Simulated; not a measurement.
# Pt2Mn, r2SCAN: a self-consistent calculation at fixed positions

Program: an electronic-structure code (development build), plane waves with its own PAW datasets. The cell is a known structure type with other elements put in, then strained and with its atoms displaced. It was generated, and needn't be a real material.

## Input

Lengths are in Å, energies in eV and positions fractional. Keys for the starting density, mixing and convergence are left out.

```yaml
crystal:
  lattice:
    - [0.067116, 0.008337, 3.943101]
    - [2.744329, 0.000556, 0.047125]
    - [1.33944, 4.077391, -1.939206]
  atoms:
    - { symbol: Pt, position: [0.315012, 0.649137, 0.695479] }
    - { symbol: Pt, position: [0.627582, 0.353707, 0.292799] }
    - { symbol: Mn, position: [0.02344, 0.979604, 0.00016] }
kpoints:
  mp_grid: { grid: [5, 7, 5], shift: [0.5, 0.0, 0.5] }
magnetization:
  spin_polarized: false
scf:
  occupations: { method: fermi_dirac }
  lower_state_search: "off"
hamiltonian:
  pseudopotentials: { kind: paw }
  xc: r2scan
basis:
  ecutwfc: 500
```

## Result

- Free energy: -28976.6567 eV per cell, -9658.8856 eV per atom (its zero depends on the PAW datasets)
- Energy extrapolated to zero smearing: -28976.5894 eV per cell
- Valence electrons: 51
- k-points at the start of the run: 88
- Spin: not polarised

Electrons near each atom are the smooth valence density's integral over a sphere (radii in Å: Pt 1.40, Mn 1.40). The spheres may overlap, only waves up to 11 Å⁻¹ are summed, and the values aren't ionic charges.

| Atom | Electrons |
|---|---|
| Pt 1 | 17.18 |
| Pt 2 | 17.18 |
| Mn 3 | 14.64 |

Long-wave Fourier components of the smooth valence density, as its integral over the cell times exp(-iG·r), in electrons:

| h k l | d, Å | Re | Im |
|---|---|---|---|
| 0 0 1 | 4.081 | 3.98 | -0.31 |
| 1 0 0 | 3.555 | -2.32 | -4.18 |
| 1 0 -1 | 3.543 | -4.12 | -3.91 |
| 0 1 1 | 2.600 | -1.59 | 0.89 |
| 0 1 0 | 2.600 | -1.89 | 1.31 |
| 1 1 0 | 2.288 | 24.0 | 2.51 |
| 1 0 1 | 2.244 | 22.6 | 1.94 |
| 1 0 -2 | 2.235 | 22.3 | 0.32 |
| 1 -1 -1 | 2.216 | 22.7 | 0.05 |
| 0 0 2 | 2.041 | -3.23 | -0.82 |
| 1 1 1 | 1.998 | 3.10 | -1.09 |
| 1 1 -1 | 1.994 | 4.33 | -0.57 |
| 2 0 -1 | 1.971 | 18.7 | 1.79 |
| 1 -1 0 | 1.949 | 3.01 | -2.75 |

This state isn't known to be the ground state.
